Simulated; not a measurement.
# Ir4La4Si4, r2SCAN: a self-consistent calculation at fixed positions

Program: an electronic-structure code (development build), plane waves with its own PAW datasets. The cell is a known structure type with other elements put in, then strained and with its atoms displaced. It was generated, and needn't be a real material.

## Input

Lengths are in Å, energies in eV and positions fractional. Keys for the starting density, mixing and convergence are left out.

```yaml
crystal:
  lattice:
    - [7.065283, -0.115508, 0.040193]
    - [-0.071827, 4.275697, -0.018184]
    - [0.044951, -0.032703, 7.893761]
  atoms:
    - { symbol: Ir, position: [0.335414, 0.231775, 0.450142] }
    - { symbol: Ir, position: [0.158222, 0.763753, 0.945044] }
    - { symbol: Ir, position: [0.84848, 0.241633, 0.045134] }
    - { symbol: Ir, position: [0.676439, 0.778713, 0.570941] }
    - { symbol: La, position: [0.996612, 0.274245, 0.688223] }
    - { symbol: La, position: [0.511119, 0.737169, 0.197537] }
    - { symbol: La, position: [0.473529, 0.227788, 0.810061] }
    - { symbol: La, position: [0.018727, 0.75588, 0.309467] }
    - { symbol: Si, position: [0.19467, 0.266853, 0.116532] }
    - { symbol: Si, position: [0.291927, 0.702989, 0.624115] }
    - { symbol: Si, position: [0.712681, 0.22716, 0.366604] }
    - { symbol: Si, position: [0.795206, 0.722498, 0.905389] }
kpoints:
  mp_grid: { grid: [3, 4, 3], shift: [0.0, 0.5, 0.5] }
magnetization:
  spin_polarized: false
scf:
  occupations: { method: gaussian, width: 0.0435 }
  lower_state_search: "off"
hamiltonian:
  pseudopotentials: { kind: paw }
  xc: r2scan
basis:
  ecutwfc: 500
```

## Result

- Free energy: -75418.7439 eV per cell, -6284.8953 eV per atom (its zero depends on the PAW datasets)
- Energy extrapolated to zero smearing: -75418.7395 eV per cell
- Valence electrons: 128
- k-points at the start of the run: 18
- Spin: not polarised

Electrons near each atom are the smooth valence density's integral over a sphere (radii in Å: Ir 1.40, La 1.40, Si 1.40). The spheres may overlap, only waves up to 11 Å⁻¹ are summed, and the values aren't ionic charges.

| Atom | Electrons |
|---|---|
| Ir 1 | 16.02 |
| Ir 2 | 16.07 |
| Ir 3 | 16.13 |
| Ir 4 | 15.93 |
| La 5 | 8.38 |
| La 6 | 8.33 |
| La 7 | 8.35 |
| La 8 | 8.36 |
| Si 9 | 3.60 |
| Si 10 | 3.58 |
| Si 11 | 3.44 |
| Si 12 | 3.64 |

Long-wave Fourier components of the smooth valence density, as its integral over the cell times exp(-iG·r), in electrons:

| h k l | d, Å | Re | Im |
|---|---|---|---|
| 0 0 1 | 7.893 | 0.88 | 2.18 |
| 1 0 0 | 7.062 | 3.09 | -1.44 |
| 1 0 1 | 5.293 | 18.5 | 0.17 |
| 1 0 -1 | 5.234 | 19.8 | 0.54 |
| 0 1 0 | 4.274 | 4.36 | -0.18 |
| 0 0 2 | 3.947 | 21.1 | -0.99 |
| 0 1 -1 | 3.771 | -1.26 | 0.13 |
| 0 1 1 | 3.746 | -1.79 | 0.62 |
| 1 -1 0 | 3.711 | -0.20 | 0.67 |
| 1 1 0 | 3.604 | -3.21 | 1.01 |
| 2 0 0 | 3.531 | -6.43 | 1.18 |
| 1 0 2 | 3.462 | 23.1 | 0.21 |
| 1 0 -2 | 3.429 | -17.1 | -0.57 |
| 1 -1 1 | 3.375 | -29.0 | -0.58 |

This state isn't known to be the ground state.
